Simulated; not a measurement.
# F6BaSb, r2SCAN: a self-consistent calculation at fixed positions

Program: an electronic-structure code (development build), plane waves with its own PAW datasets. The cell is a known structure type with other elements put in, at an estimated volume. It was generated, and needn't be a real material.

## Input

Lengths are in Å, energies in eV and positions fractional. Keys for the starting density, mixing and convergence are left out.

```yaml
crystal:
  lattice:
    - [4.968808, 0.0, 0.0]
    - [-0.590909, 4.933547, 0.0]
    - [-0.590909, -0.66591, 4.888399]
  atoms:
    - { symbol: F, position: [0.272, 0.272, 0.861] }
    - { symbol: F, position: [0.861, 0.272, 0.272] }
    - { symbol: F, position: [0.272, 0.861, 0.272] }
    - { symbol: F, position: [0.728, 0.728, 0.139] }
    - { symbol: F, position: [0.728, 0.139, 0.728] }
    - { symbol: F, position: [0.139, 0.728, 0.728] }
    - { symbol: Ba, position: [0.5, 0.5, 0.5] }
    - { symbol: Sb, position: [0.0, 0.0, 0.0] }
kpoints:
  mp_grid: { grid: [4, 4, 4], shift: [0.5, 0.5, 0.5] }
magnetization:
  spin_polarized: false
scf:
  occupations: { method: fermi_dirac }
  lower_state_search: "off"
hamiltonian:
  pseudopotentials: { kind: paw }
  xc: r2scan
basis:
  ecutwfc: 500
```

## Result

- Free energy: -17328.0248 eV per cell, -2166.0031 eV per atom (its zero depends on the PAW datasets)
- Energy extrapolated to zero smearing: -17327.9656 eV per cell
- Valence electrons: 67
- k-points at the start of the run: 10
- Spin: not polarised

Electrons near each atom are the smooth valence density's integral over a sphere (radii in Å: F 0.96, Ba 1.40, Sb 1.40). The spheres may overlap, only waves up to 11 Å⁻¹ are summed, and the values aren't ionic charges.

| Atom | Electrons |
|---|---|
| F 1 | 6.75 |
| F 2 | 6.75 |
| F 3 | 6.75 |
| F 4 | 6.75 |
| F 5 | 6.75 |
| F 6 | 6.75 |
| Ba 7 | 7.37 |
| Sb 8 | 13.35 |

Long-wave Fourier components of the smooth valence density, as its integral over the cell times exp(-iG·r), in electrons:

| h k l | d, Å | Re | Im |
|---|---|---|---|
| 0 0 1 | 4.888 | 10.0 | 0.00 |
| 0 1 0 | 4.888 | 10.0 | 0.00 |
| 1 0 0 | 4.888 | 10.0 | 0.00 |
| 0 1 -1 | 3.716 | 6.28 | 0.00 |
| 1 0 -1 | 3.716 | 6.28 | 0.00 |
| 1 -1 0 | 3.716 | 6.28 | 0.00 |
| 0 1 1 | 3.245 | 17.5 | 0.00 |
| 1 1 0 | 3.245 | 17.5 | 0.00 |
| 1 0 1 | 3.245 | 17.5 | 0.00 |
| 1 1 -1 | 2.959 | 14.8 | 0.00 |
| 1 -1 1 | 2.959 | 14.8 | 0.00 |
| 1 -1 -1 | 2.959 | 14.8 | 0.00 |
| 1 1 1 | 2.505 | -19.2 | 0.00 |
| 0 0 2 | 2.444 | -10.7 | 0.00 |

This state isn't known to be the ground state.
